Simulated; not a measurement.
# BNi, PBE: a self-consistent calculation at fixed positions

Program: an electronic-structure code (development build), plane waves with its own PAW datasets. The cell is a known structure type with other elements put in, at an estimated volume. It was generated, and needn't be a real material.

## Input

Lengths are in Å, energies in eV and positions fractional. Keys for the starting density, mixing and convergence are left out.

```yaml
crystal:
  lattice:
    - [0.0, 2.106975, 2.106975]
    - [2.106975, 0.0, 2.106975]
    - [2.106975, 2.106975, 0.0]
  atoms:
    - { symbol: B, position: [0.5, 0.5, 0.5] }
    - { symbol: Ni, position: [0.0, 0.0, 0.0] }
kpoints:
  mp_grid: { grid: [7, 7, 7], shift: [0.0, 0.0, 0.0] }
magnetization:
  spin_polarized: false
scf:
  occupations: { method: fermi_dirac }
  lower_state_search: "off"
hamiltonian:
  pseudopotentials: { kind: paw }
  xc: pbe
basis:
  ecutwfc: 420
```

## Result

- Free energy: -5995.0240 eV per cell, -2997.5120 eV per atom (its zero depends on the PAW datasets)
- Energy extrapolated to zero smearing: -5995.0152 eV per cell
- Valence electrons: 21
- k-points at the start of the run: 20
- Spin: not polarised

Electrons near each atom are the smooth valence density's integral over a sphere (radii in Å: B 1.15, Ni 1.38). The spheres may overlap, only waves up to 11 Å⁻¹ are summed, and the values aren't ionic charges.

| Atom | Electrons |
|---|---|
| B 1 | 2.85 |
| Ni 2 | 18.11 |

Long-wave Fourier components of the smooth valence density, as the integral over the cell of the density times exp(-iG·r), in electrons:

| h k l | d, Å | Re | Im |
|---|---|---|---|
| 0 0 1 | 2.433 | 11.2 | 0.00 |
| 0 1 0 | 2.433 | 11.2 | 0.00 |
| 1 0 0 | 2.433 | 11.2 | 0.00 |
| 1 1 1 | 2.433 | 11.2 | 0.00 |
| 0 1 1 | 2.107 | 11.4 | 0.00 |
| 1 0 1 | 2.107 | 11.4 | 0.00 |
| 1 1 0 | 2.107 | 11.4 | 0.00 |
| 0 1 -1 | 1.490 | 7.79 | 0.00 |
| 1 0 -1 | 1.490 | 7.79 | 0.00 |
| 1 1 2 | 1.490 | 7.79 | 0.00 |
| 1 2 1 | 1.490 | 7.79 | 0.00 |
| 1 -1 0 | 1.490 | 7.79 | 0.00 |
| 2 1 1 | 1.490 | 7.79 | 0.00 |
| 0 1 2 | 1.271 | 6.22 | 0.00 |

This state isn't known to be the ground state. Spin polarisation was switched off, and a magnetic state may lie much lower.
